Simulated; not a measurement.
# Sb2Hg3Cl8Se2, a composed functional: a self-consistent calculation at fixed positions

Program: an electronic-structure code (development build), plane waves with its own PAW datasets. The cell is a known structure type with other elements put in, then strained and with its atoms displaced. It was generated, and needn't be a real material.

## Input

Lengths are in Å, energies in eV and positions fractional. Keys for the starting density, mixing and convergence are left out.

```yaml
crystal:
  lattice:
    - [0.100326, 7.35723, 0.141561]
    - [6.389048, -3.590715, -0.055745]
    - [4.114022, -0.102283, -8.285421]
  atoms:
    - { symbol: Sb, position: [0.125913, 0.25791, 0.579362] }
    - { symbol: Sb, position: [0.870919, 0.752713, 0.433679] }
    - { symbol: Hg, position: [0.492444, 0.49896, 0.00286] }
    - { symbol: Hg, position: [0.998498, 0.509334, 0.001265] }
    - { symbol: Hg, position: [0.491632, 0.993216, 0.008191] }
    - { symbol: Cl, position: [0.760873, 0.010465, 0.499712] }
    - { symbol: Cl, position: [0.256452, 0.016375, 0.498691] }
    - { symbol: Cl, position: [0.468998, 0.401191, 0.701671] }
    - { symbol: Cl, position: [0.077081, 0.613316, 0.286652] }
    - { symbol: Cl, position: [0.542377, 0.610513, 0.28701] }
    - { symbol: Cl, position: [0.916267, 0.382761, 0.715838] }
    - { symbol: Cl, position: [0.95036, 0.89591, 0.857768] }
    - { symbol: Cl, position: [0.043519, 0.090291, 0.144092] }
    - { symbol: Se, position: [0.626593, 0.251009, 0.124024] }
    - { symbol: Se, position: [0.365276, 0.753389, 0.869528] }
kpoints:
  mp_grid: { grid: [3, 3, 2], shift: [0.5, 0.5, 0.0] }
magnetization:
  spin_polarized: false
scf:
  occupations: { method: fermi_dirac, width: 0.0319 }
  lower_state_search: "off"
hamiltonian:
  pseudopotentials: { kind: paw }
  xc: { exchange: r2scan, correlation: pbe }
basis:
  ecutwfc: 500
```

## Result

- Free energy: -74110.8351 eV per cell, -4940.7223 eV per atom (its zero depends on the PAW datasets)
- Energy extrapolated to zero smearing: -74110.8351 eV per cell
- Valence electrons: 178
- k-points at the start of the run: 10
- Spin: not polarised

Electrons near each atom are the smooth valence density's integral over a sphere (radii in Å: Sb 1.40, Hg 1.40, Cl 1.28, Se 1.40). The spheres may overlap, only waves up to 11 Å⁻¹ are summed, and the values aren't ionic charges.

| Atom | Electrons |
|---|---|
| Sb 1 | 12.64 |
| Sb 2 | 12.61 |
| Hg 3 | 18.70 |
| Hg 4 | 18.66 |
| Hg 5 | 18.68 |
| Cl 6 | 6.22 |
| Cl 7 | 6.20 |
| Cl 8 | 6.22 |
| Cl 9 | 6.21 |
| Cl 10 | 6.21 |
| Cl 11 | 6.22 |
| Cl 12 | 6.23 |
| Cl 13 | 6.22 |
| Se 14 | 15.41 |
| Se 15 | 15.35 |

Long-wave Fourier components of the smooth valence density, as its integral over the cell times exp(-iG·r), in electrons:

| h k l | d, Å | Re | Im |
|---|---|---|---|
| 0 0 1 | 8.290 | 41.2 | -0.26 |
| 1 0 0 | 6.320 | -9.11 | -1.10 |
| 0 1 1 | 6.196 | -18.4 | 1.25 |
| 1 -1 0 | 6.087 | -9.98 | -1.08 |
| 0 1 0 | 5.770 | -14.2 | 1.29 |
| 1 -1 -1 | 5.678 | -24.6 | -1.74 |
| 1 0 1 | 5.628 | -21.3 | -0.21 |
| 1 0 -1 | 4.584 | -51.8 | -3.30 |
| 0 1 2 | 4.421 | -49.2 | 1.09 |
| 1 -1 1 | 4.383 | -52.8 | -1.73 |
| 0 0 2 | 4.145 | 48.3 | -3.79 |
| 0 1 -1 | 3.980 | -14.2 | 2.57 |
| 1 -1 -2 | 3.948 | -2.59 | -1.50 |
| 1 0 2 | 3.857 | -2.19 | 2.04 |

This state isn't known to be the ground state.
